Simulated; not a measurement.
# Cr10S10, PBE: a self-consistent calculation at fixed positions

Program: an electronic-structure code (development build), plane waves with its own PAW datasets. The cell is a slab in vacuum. It was generated, and needn't be a real material.

## Input

Lengths are in Å, energies in eV and positions fractional. Keys for the starting density, mixing and convergence are left out.

```yaml
crystal:
  lattice:
    - [6.026214, 0.0, 0.0]
    - [0.365608, -3.45399, 0.0]
    - [0.0, 0.0, 22.911802]
  atoms:
    - { symbol: Cr, position: [0.04269, 0.903508, 0.01863] }
    - { symbol: Cr, position: [0.122454, 0.473365, 0.140836] }
    - { symbol: Cr, position: [0.149191, 0.04378, 0.272883] }
    - { symbol: Cr, position: [0.274002, 0.518054, 0.408344] }
    - { symbol: Cr, position: [0.345924, 0.163915, 0.543062] }
    - { symbol: Cr, position: [0.540781, 0.940391, 0.022231] }
    - { symbol: Cr, position: [0.651259, 0.470929, 0.150632] }
    - { symbol: Cr, position: [0.6781, 0.035263, 0.276727] }
    - { symbol: Cr, position: [0.783789, 0.557906, 0.405092] }
    - { symbol: Cr, position: [0.844663, 0.130824, 0.535254] }
    - { symbol: S, position: [0.832938, 0.514377, 0.054784] }
    - { symbol: S, position: [0.895657, 0.017022, 0.187624] }
    - { symbol: S, position: [0.924386, 0.582632, 0.323974] }
    - { symbol: S, position: [0.067909, 0.073771, 0.445407] }
    - { symbol: S, position: [0.141986, 0.700278, 0.584056] }
    - { symbol: S, position: [0.367009, 0.986339, 0.116573] }
    - { symbol: S, position: [0.352833, 0.508498, 0.243067] }
    - { symbol: S, position: [0.522036, 0.052151, 0.360669] }
    - { symbol: S, position: [0.602706, 0.551055, 0.495949] }
    - { symbol: S, position: [0.663299, 0.168268, 0.626524] }
kpoints:
  mp_grid: { grid: [3, 5, 1], shift: [0.0, 0.5, 0.0] }
magnetization:
  spin_polarized: false
scf:
  occupations: { method: fermi_dirac }
  lower_state_search: "off"
hamiltonian:
  pseudopotentials: { kind: paw }
  xc: pbe
basis:
  ecutwfc: 420
```

## Result

- Free energy: -42792.5335 eV per cell, -2139.6267 eV per atom (its zero depends on the PAW datasets)
- Energy extrapolated to zero smearing: -42791.8349 eV per cell
- Valence electrons: 200
- k-points at the start of the run: 8
- Spin: not polarised

Electrons near each atom are the smooth valence density's integral over a sphere (radii in Å: Cr 1.40, S 1.32). The spheres may overlap, only waves up to 11 Å⁻¹ are summed, and the values aren't ionic charges.

| Atom | Electrons |
|---|---|
| Cr 1 | 13.19 |
| Cr 2 | 13.45 |
| Cr 3 | 13.58 |
| Cr 4 | 13.38 |
| Cr 5 | 13.26 |
| Cr 6 | 13.03 |
| Cr 7 | 13.35 |
| Cr 8 | 13.56 |
| Cr 9 | 13.72 |
| Cr 10 | 13.44 |
| S 11 | 5.63 |
| S 12 | 5.60 |
| S 13 | 5.70 |
| S 14 | 5.54 |
| S 15 | 5.32 |
| S 16 | 5.53 |
| S 17 | 5.52 |
| S 18 | 5.57 |
| S 19 | 5.55 |
| S 20 | 5.04 |

Long-wave Fourier components of the smooth valence density, as the integral over the cell of the density times exp(-iG·r), in electrons:

| h k l | d, Å | Re | Im |
|---|---|---|---|
| 0 0 1 | 22.912 | -24.6 | -83.6 |
| 0 0 2 | 11.456 | 31.3 | -22.9 |
| 0 0 3 | 7.637 | -2.57 | -3.92 |
| 1 0 0 | 5.993 | 4.94 | 6.28 |
| 1 0 1 | 5.798 | 3.84 | -4.61 |
| 1 0 -1 | 5.798 | -0.17 | 4.62 |
| 0 0 4 | 5.728 | 10.1 | -22.2 |
| 1 0 2 | 5.310 | 0.02 | 0.61 |
| 1 0 -2 | 5.310 | 0.35 | -0.80 |
| 1 0 3 | 4.715 | 0.97 | 3.18 |
| 1 0 -3 | 4.715 | -2.48 | 4.71 |
| 0 0 5 | 4.582 | 15.9 | 5.41 |
| 1 0 4 | 4.141 | 2.29 | 1.49 |
| 1 0 -4 | 4.141 | 1.69 | -0.47 |

This state isn't known to be the ground state. Spin polarisation was switched off, and a magnetic state may lie much lower.
